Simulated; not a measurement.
# Zr4Ru8, PBE with spin-orbit coupling: a self-consistent calculation at fixed positions

Program: an electronic-structure code (development build), plane waves with its own PAW datasets. The cell is strained, with displaced atoms. It was generated, and needn't be a real material.

## Input

Lengths are in Å, energies in eV and positions fractional. Keys for the starting density, mixing and convergence are left out.

```yaml
crystal:
  lattice:
    - [5.198852, 0.001942, -0.008328]
    - [-2.597744, 4.529096, -0.013225]
    - [-0.013783, -0.033233, 8.675061]
  atoms:
    - { symbol: Zr, position: [0.301493, 0.652149, 0.057] }
    - { symbol: Zr, position: [0.68495, 0.317694, 0.558567] }
    - { symbol: Zr, position: [0.308853, 0.641697, 0.460237] }
    - { symbol: Zr, position: [0.662518, 0.3535, 0.92938] }
    - { symbol: Ru, position: [0.837491, 0.661289, 0.246197] }
    - { symbol: Ru, position: [0.122368, 0.816735, 0.73425] }
    - { symbol: Ru, position: [0.313277, 0.15257, 0.248352] }
    - { symbol: Ru, position: [0.179792, 0.349209, 0.752642] }
    - { symbol: Ru, position: [0.834004, 0.188269, 0.235166] }
    - { symbol: Ru, position: [0.641177, 0.826547, 0.738618] }
    - { symbol: Ru, position: [0.029432, 0.000679, 0.007509] }
    - { symbol: Ru, position: [0.01243, 0.035455, 0.518071] }
kpoints:
  mp_grid: { grid: [4, 4, 2], shift: [0.5, 0.0, 0.0] }
magnetization:
  noncollinear: true
  spin_orbit: true
scf:
  occupations: { method: cold, width: 0.0175 }
hamiltonian:
  pseudopotentials: { kind: paw_fr }
  xc: pbe
basis:
  ecutwfc: 420
```

## Result

- Free energy: -63783.8539 eV per cell, -5315.3212 eV per atom (its zero depends on the PAW datasets)
- Energy extrapolated to zero smearing: -63783.8538 eV per cell
- Valence electrons: 176
- k-points at the start of the run: 16
- Spin: spinor wavefunctions, with every site's spin moment under 0.01 μB

Electrons near each atom are the smooth valence density's integral over a sphere (radii in Å: Zr 1.40, Ru 1.40). The spheres may overlap, only waves up to 11 Å⁻¹ are summed, and the values aren't ionic charges.

| Atom | Electrons |
|---|---|
| Zr 1 | 9.99 |
| Zr 2 | 10.06 |
| Zr 3 | 10.05 |
| Zr 4 | 9.99 |
| Ru 5 | 15.28 |
| Ru 6 | 15.45 |
| Ru 7 | 15.33 |
| Ru 8 | 15.45 |
| Ru 9 | 15.29 |
| Ru 10 | 15.39 |
| Ru 11 | 15.33 |
| Ru 12 | 15.44 |

Long-wave Fourier components of the smooth valence density, as its integral over the cell times exp(-iG·r), in electrons:

| h k l | d, Å | Re | Im |
|---|---|---|---|
| 0 0 1 | 8.675 | -0.99 | 3.03 |
| 0 1 0 | 4.530 | 15.0 | -2.66 |
| 1 0 0 | 4.511 | 26.1 | -4.65 |
| 1 -1 0 | 4.508 | 18.4 | -1.61 |
| 0 0 2 | 4.337 | -24.5 | -11.6 |
| 0 1 -1 | 4.028 | 12.1 | 2.14 |
| 1 0 -1 | 4.013 | -9.41 | 1.24 |
| 0 1 1 | 4.003 | -14.1 | -0.48 |
| 1 -1 1 | 4.002 | -11.3 | -2.51 |
| 1 -1 -1 | 3.998 | 14.2 | -6.95 |
| 1 0 1 | 3.991 | 9.31 | -2.76 |
| 0 1 -2 | 3.145 | -0.14 | 3.83 |
| 1 0 -2 | 3.137 | 0.79 | 1.15 |
| 1 -1 2 | 3.127 | 2.67 | 1.97 |

This state isn't known to be the ground state.
